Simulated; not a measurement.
# C4K4Pd2, r2SCAN: a self-consistent calculation at fixed positions

Program: an electronic-structure code (development build), plane waves with its own PAW datasets. The cell is a slab in vacuum. It was generated, and needn't be a real material.

## Input

Lengths are in Å, energies in eV and positions fractional. Keys for the starting density, mixing and convergence are left out.

```yaml
crystal:
  lattice:
    - [5.083639, 0.0, 0.0]
    - [2.488663, -6.81686, 0.0]
    - [0.0, 0.0, 18.362557]
  atoms:
    - { symbol: C, position: [0.163806, 0.853139, 0.103692] }
    - { symbol: C, position: [0.446312, 0.266128, 0.287154] }
    - { symbol: C, position: [0.235569, 0.71475, 0.14954] }
    - { symbol: C, position: [0.513652, 0.119834, 0.332835] }
    - { symbol: K, position: [0.566715, 0.048522, 0.147304] }
    - { symbol: K, position: [0.834044, 0.471316, 0.332632] }
    - { symbol: K, position: [0.838935, 0.507852, 0.105621] }
    - { symbol: K, position: [0.122227, 0.930677, 0.291839] }
    - { symbol: Pd, position: [0.06607, 0.07298, 0.036985] }
    - { symbol: Pd, position: [0.345727, 0.482597, 0.220588] }
kpoints:
  mp_grid: { grid: [4, 3, 1], shift: [0.0, 0.5, 0.0] }
magnetization:
  spin_polarized: false
scf:
  occupations: { method: methfessel_paxton, width: 0.0355 }
  lower_state_search: "off"
hamiltonian:
  pseudopotentials: { kind: paw }
  xc: r2scan
basis:
  ecutwfc: 500
```

## Result

- Free energy: -21145.3197 eV per cell, -2114.5320 eV per atom (its zero depends on the PAW datasets)
- Energy extrapolated to zero smearing: -21145.3197 eV per cell
- Valence electrons: 88
- k-points at the start of the run: 7
- Spin: not polarised

Electrons near each atom are the smooth valence density's integral over a sphere (radii in Å: C 1.06, K 1.40, Pd 1.40). The spheres may overlap, only waves up to 11 Å⁻¹ are summed, and the values aren't ionic charges.

| Atom | Electrons |
|---|---|
| C 1 | 4.27 |
| C 2 | 4.26 |
| C 3 | 4.25 |
| C 4 | 4.00 |
| K 5 | 7.85 |
| K 6 | 7.82 |
| K 7 | 7.83 |
| K 8 | 7.83 |
| Pd 9 | 17.36 |
| Pd 10 | 17.65 |

Long-wave Fourier components of the smooth valence density, as its integral over the cell times exp(-iG·r), in electrons:

| h k l | d, Å | Re | Im |
|---|---|---|---|
| 0 0 1 | 18.363 | 28.8 | -63.1 |
| 0 0 2 | 9.181 | -17.9 | -20.9 |
| 0 1 0 | 6.817 | 1.52 | -8.89 |
| 0 1 1 | 6.391 | 7.22 | 6.71 |
| 0 1 -1 | 6.391 | 15.8 | -10.4 |
| 0 0 3 | 6.121 | 7.76 | -2.50 |
| 0 1 2 | 5.473 | 25.3 | -3.98 |
| 0 1 -2 | 5.473 | 17.8 | 0.41 |
| 1 0 0 | 4.775 | 6.19 | -15.9 |
| 1 1 0 | 4.751 | 15.3 | -1.24 |
| 1 0 1 | 4.622 | -0.63 | -2.78 |
| 1 0 -1 | 4.622 | 24.3 | -12.7 |
| 1 1 1 | 4.600 | 18.6 | -16.9 |
| 1 1 -1 | 4.600 | 1.10 | 0.39 |

This state isn't known to be the ground state.
